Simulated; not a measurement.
# Ni5Eu, PBE: a self-consistent calculation at fixed positions

Program: an electronic-structure code (development build), plane waves with its own PAW datasets. The cell matches entry 1525166 of the Crystallography Open Database, at 1.020 times its volume per atom.

## Input

Lengths are in Å, energies in eV and positions fractional. Keys for the starting density, mixing and convergence are left out.

```yaml
crystal:
  lattice:
    - [2.476118, 4.288757, 0.0]
    - [-2.476118, 4.288757, 0.0]
    - [0.0, 0.0, 3.956756]
  atoms:
    - { symbol: Ni, position: [0.3333, 0.3334, 0.0] }
    - { symbol: Ni, position: [0.6666, 0.6667, 0.0] }
    - { symbol: Eu, position: [0.0, 0.0, 0.0] }
    - { symbol: Ni, position: [0.5, 0.5, 0.5] }
    - { symbol: Ni, position: [0.5, 0.0, 0.5] }
    - { symbol: Ni, position: [0.0, 0.5, 0.5] }
kpoints:
  mp_grid: { grid: [4, 4, 5], shift: [0.0, 0.0, 0.5] }
magnetization:
  spin_polarized: false
scf:
  occupations: { method: fermi_dirac }
  lower_state_search: "off"
hamiltonian:
  pseudopotentials: { kind: paw }
  xc: pbe
basis:
  ecutwfc: 420
```

## Result

- Free energy: -37960.1720 eV per cell, -6326.6953 eV per atom (its zero depends on the PAW datasets)
- Energy extrapolated to zero smearing: -37959.6392 eV per cell
- Valence electrons: 107
- k-points at the start of the run: 21
- Spin: not polarised

Electrons near each atom are the smooth valence density's integral over a sphere (radii in Å: Ni 1.38, Eu 1.40). The spheres may overlap, only waves up to 11 Å⁻¹ are summed, and the values aren't ionic charges.

| Atom | Electrons |
|---|---|
| Ni 1 | 17.87 |
| Ni 2 | 17.87 |
| Eu 3 | 14.80 |
| Ni 4 | 17.84 |
| Ni 5 | 17.85 |
| Ni 6 | 17.85 |

Long-wave Fourier components of the smooth valence density, as its integral over the cell times exp(-iG·r), in electrons:

| h k l | d, Å | Re | Im |
|---|---|---|---|
| 0 1 0 | 4.289 | -18.7 | 0.00 |
| 1 0 0 | 4.289 | -18.7 | 0.00 |
| 1 1 0 | 4.289 | -18.7 | 0.00 |
| 0 0 1 | 3.957 | -3.28 | 0.00 |
| 0 1 1 | 2.908 | 9.32 | 0.00 |
| 0 1 -1 | 2.908 | 9.32 | 0.00 |
| 1 0 1 | 2.908 | 9.32 | 0.00 |
| 1 0 -1 | 2.908 | 9.32 | 0.00 |
| 1 1 1 | 2.908 | 9.32 | 0.00 |
| 1 1 -1 | 2.908 | 9.32 | 0.00 |
| 1 -1 0 | 2.476 | 20.0 | 0.02 |
| 1 2 0 | 2.476 | 20.0 | -0.01 |
| 2 1 0 | 2.476 | 20.0 | 0.01 |
| 0 2 0 | 2.144 | 28.5 | 0.01 |

This state isn't known to be the ground state.
